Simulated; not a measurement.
# TlSr, a composed functional: a self-consistent calculation at fixed positions

Program: an electronic-structure code (development build), plane waves with its own PAW datasets. The cell is a known structure type with other elements put in, at an estimated volume. It was generated, and needn't be a real material.

## Input

Lengths are in Å, energies in eV and positions fractional. Keys for the starting density, mixing and convergence are left out.

```yaml
crystal:
  lattice:
    - [3.888218, 0.0, 0.0]
    - [0.0, 3.888218, 0.0]
    - [0.0, 0.0, 3.888218]
  atoms:
    - { symbol: Tl, position: [0.5, 0.5, 0.5] }
    - { symbol: Sr, position: [0.0, 0.0, 0.0] }
kpoints:
  mp_grid: { grid: [3, 3, 3], shift: [0, 0, 0] }
magnetization:
  spin_polarized: false
scf:
  occupations: { method: fermi_dirac, width: 0.0704 }
hamiltonian:
  pseudopotentials: { kind: paw }
  xc: { exchange: pbesol, correlation: pbesol, exx: { coeff: 0.325 } }
basis:
  ecutwfc: 420
```

## Result

The hybrid ran on the mesh above. Its free energy and density were then corrected to a 5×5×5 mesh, by adding the change that a PBEsol run showed between the two meshes.

- Free energy: -14865.0412 eV per cell, -7432.5206 eV per atom (its zero depends on the PAW datasets)
- Valence electrons: 23
- k-points at the start of the run: 4
- Spin: not polarised

Electrons near each atom are the smooth valence density's integral over a sphere (radii in Å: Tl 1.40, Sr 1.40). The spheres may overlap, only waves up to 11 Å⁻¹ are summed, and the values aren't ionic charges.

| Atom | Electrons |
|---|---|
| Tl 1 | 11.38 |
| Sr 2 | 8.07 |

Long-wave Fourier components of the smooth valence density, as its integral over the cell times exp(-iG·r), in electrons:

| h k l | d, Å | Re | Im |
|---|---|---|---|
| 0 0 1 | 3.888 | -2.82 | 0.00 |
| 0 1 0 | 3.888 | -2.82 | 0.00 |
| 1 0 0 | 3.888 | -2.82 | 0.00 |
| 0 1 1 | 2.749 | 10.3 | 0.00 |
| 0 1 -1 | 2.749 | 10.3 | 0.00 |
| 1 0 1 | 2.749 | 10.3 | 0.00 |
| 1 0 -1 | 2.749 | 10.3 | 0.00 |
| 1 1 0 | 2.749 | 10.3 | 0.00 |
| 1 -1 0 | 2.749 | 10.3 | 0.00 |
| 1 1 1 | 2.245 | -1.54 | 0.00 |
| 1 1 -1 | 2.245 | -1.54 | 0.00 |
| 1 -1 1 | 2.245 | -1.54 | 0.00 |
| 1 -1 -1 | 2.245 | -1.54 | 0.00 |
| 0 0 2 | 1.944 | 5.74 | 0.00 |

This state isn't known to be the ground state.
